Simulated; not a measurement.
# Ti5S5, PBE: a self-consistent calculation at fixed positions

Program: an electronic-structure code (development build), plane waves with its own PAW datasets. The cell is a known structure type with other elements put in, at an estimated volume. It was generated, and needn't be a real material.

## Input

Lengths are in Å, energies in eV and positions fractional. Keys for the starting density, mixing and convergence are left out.

```yaml
crystal:
  lattice:
    - [3.794509, 0.0, 0.0]
    - [-1.897254, 3.286144, 0.0]
    - [0.0, -2.190759, 15.481853]
  atoms:
    - { symbol: Ti, position: [0.0, 0.0, 0.0] }
    - { symbol: Ti, position: [0.73334, 0.46667, 0.20001] }
    - { symbol: Ti, position: [0.46666, 0.93333, 0.39999] }
    - { symbol: Ti, position: [0.86667, 0.73333, 0.6] }
    - { symbol: Ti, position: [0.6, 0.20001, 0.80001] }
    - { symbol: S, position: [0.05, 0.1, 0.15] }
    - { symbol: S, position: [0.78334, 0.56667, 0.35001] }
    - { symbol: S, position: [0.51666, 0.03333, 0.54999] }
    - { symbol: S, position: [0.91667, 0.83333, 0.75] }
    - { symbol: S, position: [0.65, 0.30001, 0.95001] }
kpoints:
  mp_grid: { grid: [6, 6, 2], shift: [0.0, 0.5, 0.5] }
magnetization:
  spin_polarized: false
scf:
  occupations: { method: fermi_dirac }
hamiltonian:
  pseudopotentials: { kind: paw }
  xc: pbe
basis:
  ecutwfc: 420
```

## Result

- Free energy: -17018.0010 eV per cell, -1701.8001 eV per atom (its zero depends on the PAW datasets)
- Energy extrapolated to zero smearing: -17017.8051 eV per cell
- Valence electrons: 90
- k-points at the start of the run: 21
- Spin: not polarised

Electrons near each atom are the smooth valence density's integral over a sphere (radii in Å: Ti 1.40, S 1.32). The spheres may overlap, only waves up to 11 Å⁻¹ are summed, and the values aren't ionic charges.

| Atom | Electrons |
|---|---|
| Ti 1 | 11.16 |
| Ti 2 | 11.16 |
| Ti 3 | 11.17 |
| Ti 4 | 11.16 |
| Ti 5 | 11.16 |
| S 6 | 5.70 |
| S 7 | 5.70 |
| S 8 | 5.71 |
| S 9 | 5.71 |
| S 10 | 5.71 |

Long-wave Fourier components of the smooth valence density, as its integral over the cell times exp(-iG·r), in electrons:

| h k l | d, Å | Re | Im |
|---|---|---|---|
| 0 1 -1 | 3.278 | -0.40 | -22.8 |
| 1 -1 0 | 3.278 | -0.40 | -22.8 |
| 1 0 0 | 3.278 | -0.40 | 22.8 |
| 0 1 0 | 3.254 | 12.0 | 0.46 |
| 1 -1 1 | 3.254 | 12.0 | 0.46 |
| 1 0 -1 | 3.254 | 12.0 | -0.46 |
| 0 1 -2 | 3.162 | 7.71 | -0.83 |
| 1 0 1 | 3.162 | 7.71 | 0.84 |
| 1 -1 -1 | 3.162 | 7.71 | -0.84 |
| 0 1 1 | 3.098 | 1.31 | -7.88 |
| 1 -1 2 | 3.098 | 1.31 | -7.88 |
| 1 0 -2 | 3.098 | 1.31 | 7.88 |
| 0 0 5 | 3.096 | 37.4 | 14.0 |
| 0 1 -3 | 2.945 | 9.37 | 23.4 |

This state isn't known to be the ground state.
